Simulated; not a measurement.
# Ge2Cu4Se8Cd2, PBE: a self-consistent calculation at fixed positions

Program: an electronic-structure code (development build), plane waves with its own PAW datasets. The cell is a slab in vacuum. It was generated, and needn't be a real material.

## Input

Lengths are in Å, energies in eV and positions fractional. Keys for the starting density, mixing and convergence are left out.

```yaml
crystal:
  lattice:
    - [6.617054, 0.0, 0.0]
    - [2.295176, -5.127519, 0.0]
    - [0.0, 0.0, 21.66171]
  atoms:
    - { symbol: Ge, position: [0.927972, 0.554087, 0.038046] }
    - { symbol: Ge, position: [0.500636, 0.776415, 0.272593] }
    - { symbol: Cu, position: [0.324177, 0.830804, 0.096443] }
    - { symbol: Cu, position: [0.901355, 0.057309, 0.328526] }
    - { symbol: Cu, position: [0.107721, 0.467309, 0.218672] }
    - { symbol: Cu, position: [0.660601, 0.697106, 0.447471] }
    - { symbol: Se, position: [0.381637, 0.599096, 0.190915] }
    - { symbol: Se, position: [0.951996, 0.806276, 0.424339] }
    - { symbol: Se, position: [0.040105, 0.259947, 0.11663] }
    - { symbol: Se, position: [0.614354, 0.497186, 0.356823] }
    - { symbol: Se, position: [0.613383, 0.931891, 0.064912] }
    - { symbol: Se, position: [0.200708, 0.140329, 0.294856] }
    - { symbol: Se, position: [0.225639, 0.625228, 0.018285] }
    - { symbol: Se, position: [0.804141, 0.830718, 0.250701] }
    - { symbol: Cd, position: [0.709052, 0.170852, 0.157555] }
    - { symbol: Cd, position: [0.281776, 0.374707, 0.387602] }
kpoints:
  mp_grid: { grid: [3, 4, 1], shift: [0.0, 0.5, 0.0] }
magnetization:
  spin_polarized: false
scf:
  occupations: { method: fermi_dirac }
  lower_state_search: "off"
hamiltonian:
  pseudopotentials: { kind: paw }
  xc: pbe
basis:
  ecutwfc: 420
```

## Result

- Free energy: -95352.7853 eV per cell, -5959.5491 eV per atom (its zero depends on the PAW datasets)
- Energy extrapolated to zero smearing: -95352.7180 eV per cell
- Valence electrons: 272
- k-points at the start of the run: 6
- Spin: not polarised

Electrons near each atom are the smooth valence density's integral over a sphere (radii in Å: Ge 1.40, Cu 1.40, Se 1.40, Cd 1.40). The spheres may overlap, only waves up to 11 Å⁻¹ are summed, and the values aren't ionic charges.

| Atom | Electrons |
|---|---|
| Ge 1 | 13.16 |
| Ge 2 | 13.47 |
| Cu 3 | 18.77 |
| Cu 4 | 18.65 |
| Cu 5 | 18.72 |
| Cu 6 | 18.34 |
| Se 7 | 15.27 |
| Se 8 | 15.03 |
| Se 9 | 15.18 |
| Se 10 | 15.19 |
| Se 11 | 15.08 |
| Se 12 | 15.31 |
| Se 13 | 15.13 |
| Se 14 | 15.33 |
| Cd 15 | 18.78 |
| Cd 16 | 18.68 |

Long-wave Fourier components of the smooth valence density, as its integral over the cell times exp(-iG·r), in electrons:

| h k l | d, Å | Re | Im |
|---|---|---|---|
| 0 0 1 | 21.662 | 19.2 | -183 |
| 0 0 2 | 10.831 | -18.9 | -3.23 |
| 0 0 3 | 7.221 | 19.7 | -52.3 |
| 1 0 0 | 6.040 | 8.43 | -0.91 |
| 1 0 1 | 5.818 | 1.70 | -28.7 |
| 1 0 -1 | 5.818 | 3.83 | -18.5 |
| 0 0 4 | 5.415 | -12.5 | -11.6 |
| 1 0 2 | 5.275 | -15.0 | 7.81 |
| 1 0 -2 | 5.275 | 11.2 | -0.53 |
| 0 1 0 | 5.128 | -13.9 | 34.3 |
| 1 1 0 | 5.059 | -11.5 | 4.95 |
| 0 1 1 | 4.990 | 9.15 | 3.21 |
| 0 1 -1 | 4.990 | -3.83 | -0.35 |
| 1 1 1 | 4.927 | 3.03 | -0.66 |

This state isn't known to be the ground state.
